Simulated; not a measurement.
# Ir, PBE: a self-consistent calculation at fixed positions

Program: an electronic-structure code (development build), plane waves with its own PAW datasets. The cell is a known structure type with other elements put in, then strained and with its atoms displaced. It was generated, and needn't be a real material.

## Input

Lengths are in Å, energies in eV and positions fractional. Keys for the starting density, mixing and convergence are left out.

```yaml
crystal:
  lattice:
    - [0.01666, 2.040272, 1.999588]
    - [1.99565, 0.059528, 1.95672]
    - [2.004714, 2.006467, 0.050464]
  atoms:
    - { symbol: Ir, position: [0.004563, 0.933052, 0.078889] }
kpoints:
  mp_grid: { grid: [8, 8, 8], shift: [0.0, 0.5, 0.5] }
magnetization:
  spin_polarized: false
scf:
  occupations: { method: fermi_dirac }
  lower_state_search: "off"
hamiltonian:
  pseudopotentials: { kind: paw }
  xc: pbe
basis:
  ecutwfc: 420
```

## Result

- Free energy: -11935.2461 eV per cell, -11935.2461 eV per atom (its zero depends on the PAW datasets)
- Energy extrapolated to zero smearing: -11935.2293 eV per cell
- Valence electrons: 17
- k-points at the start of the run: 256
- Spin: not polarised

Electrons near each atom are the smooth valence density's integral over a sphere (radii in Å: Ir 1.40). The spheres may overlap, only waves up to 11 Å⁻¹ are summed, and the values aren't ionic charges.

| Atom | Electrons |
|---|---|
| Ir 1 | 15.95 |

Long-wave Fourier components of the smooth valence density, as its integral over the cell times exp(-iG·r), in electrons:

| h k l | d, Å | Re | Im |
|---|---|---|---|
| 1 1 1 | 2.334 | 7.23 | -0.75 |
| 1 0 0 | 2.308 | 7.14 | -0.20 |
| 0 0 1 | 2.255 | 6.07 | -3.28 |
| 0 1 0 | 2.242 | 6.24 | 2.79 |
| 1 0 1 | 1.992 | 4.87 | -2.82 |
| 0 1 1 | 1.992 | 5.60 | -0.42 |
| 1 1 0 | 1.951 | 5.00 | 2.07 |
| 2 1 1 | 1.428 | 2.47 | -0.33 |
| 1 1 2 | 1.417 | 2.02 | -1.38 |
| 1 -1 0 | 1.399 | 2.10 | -1.01 |
| 1 2 1 | 1.396 | 2.20 | 0.72 |
| 1 0 -1 | 1.391 | 2.04 | 1.03 |
| 0 1 -1 | 1.362 | 1.29 | 1.68 |
| 2 1 2 | 1.220 | 1.09 | -0.79 |

This state isn't known to be the ground state.
